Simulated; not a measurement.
# La2B4N4, a composed functional: a self-consistent calculation at fixed positions

Program: an electronic-structure code (development build), plane waves with its own PAW datasets. The cell is a known structure type with other elements put in, at an estimated volume. It was generated, and needn't be a real material.

## Input

Lengths are in Å, energies in eV and positions fractional. Keys for the starting density, mixing and convergence are left out.

```yaml
crystal:
  lattice:
    - [5.475248, 0.0, 0.0]
    - [0.0, 5.475248, 0.0]
    - [0.0, 0.0, 4.012378]
  atoms:
    - { symbol: La, position: [0.0, 0.0, 0.0] }
    - { symbol: La, position: [0.5, 0.5, 0.0] }
    - { symbol: B, position: [0.3613, 0.8613, 0.5] }
    - { symbol: B, position: [0.1387, 0.3613, 0.5] }
    - { symbol: B, position: [0.6387, 0.1387, 0.5] }
    - { symbol: B, position: [0.8613, 0.6387, 0.5] }
    - { symbol: "N", position: [0.1601, 0.6601, 0.5] }
    - { symbol: "N", position: [0.3399, 0.1601, 0.5] }
    - { symbol: "N", position: [0.8399, 0.3399, 0.5] }
    - { symbol: "N", position: [0.6601, 0.8399, 0.5] }
kpoints:
  mp_grid: { grid: [4, 4, 5], shift: [0.5, 0.5, 0.5] }
magnetization:
  spin_polarized: false
scf:
  occupations: { method: methfessel_paxton, width: 0.1236 }
  lower_state_search: "off"
hamiltonian:
  pseudopotentials: { kind: paw }
  xc:
    exchange: { pbe: { weight: 1.0, kappa: 0.558, mu: 0.2353 } }
    correlation: lyp
basis:
  ecutwfc: 420
```

## Result

- Free energy: -14664.5192 eV per cell, -1466.4519 eV per atom (its zero depends on the PAW datasets)
- Energy extrapolated to zero smearing: -14664.5176 eV per cell
- Valence electrons: 54
- k-points at the start of the run: 9
- Spin: not polarised

Electrons near each atom are the smooth valence density's integral over a sphere (radii in Å: La 1.40, B 1.15, N 1.02). The spheres may overlap, only waves up to 11 Å⁻¹ are summed, and the values aren't ionic charges.

| Atom | Electrons |
|---|---|
| La 1 | 8.38 |
| La 2 | 8.38 |
| B 3 | 3.53 |
| B 4 | 3.53 |
| B 5 | 3.53 |
| B 6 | 3.53 |
| N 7 | 5.12 |
| N 8 | 5.12 |
| N 9 | 5.12 |
| N 10 | 5.12 |

Long-wave Fourier components of the smooth valence density, as its integral over the cell times exp(-iG·r), in electrons:

| h k l | d, Å | Re | Im |
|---|---|---|---|
| 0 0 1 | 4.012 | -11.1 | 0.00 |
| 1 1 0 | 3.872 | 3.99 | 0.00 |
| 1 -1 0 | 3.872 | 3.99 | 0.00 |
| 1 1 1 | 2.786 | 12.6 | 0.00 |
| 1 1 -1 | 2.786 | 12.6 | 0.00 |
| 1 -1 1 | 2.786 | 12.6 | 0.00 |
| 1 -1 -1 | 2.786 | 12.6 | 0.00 |
| 0 2 0 | 2.738 | 0.58 | 0.00 |
| 2 0 0 | 2.738 | 0.58 | 0.00 |
| 1 2 0 | 2.449 | -5.69 | 0.00 |
| 1 -2 0 | 2.449 | 5.69 | 0.00 |
| 2 1 0 | 2.449 | 5.69 | 0.00 |
| 2 -1 0 | 2.449 | -5.69 | 0.00 |
| 0 2 1 | 2.261 | 9.17 | 0.00 |

This state isn't known to be the ground state.
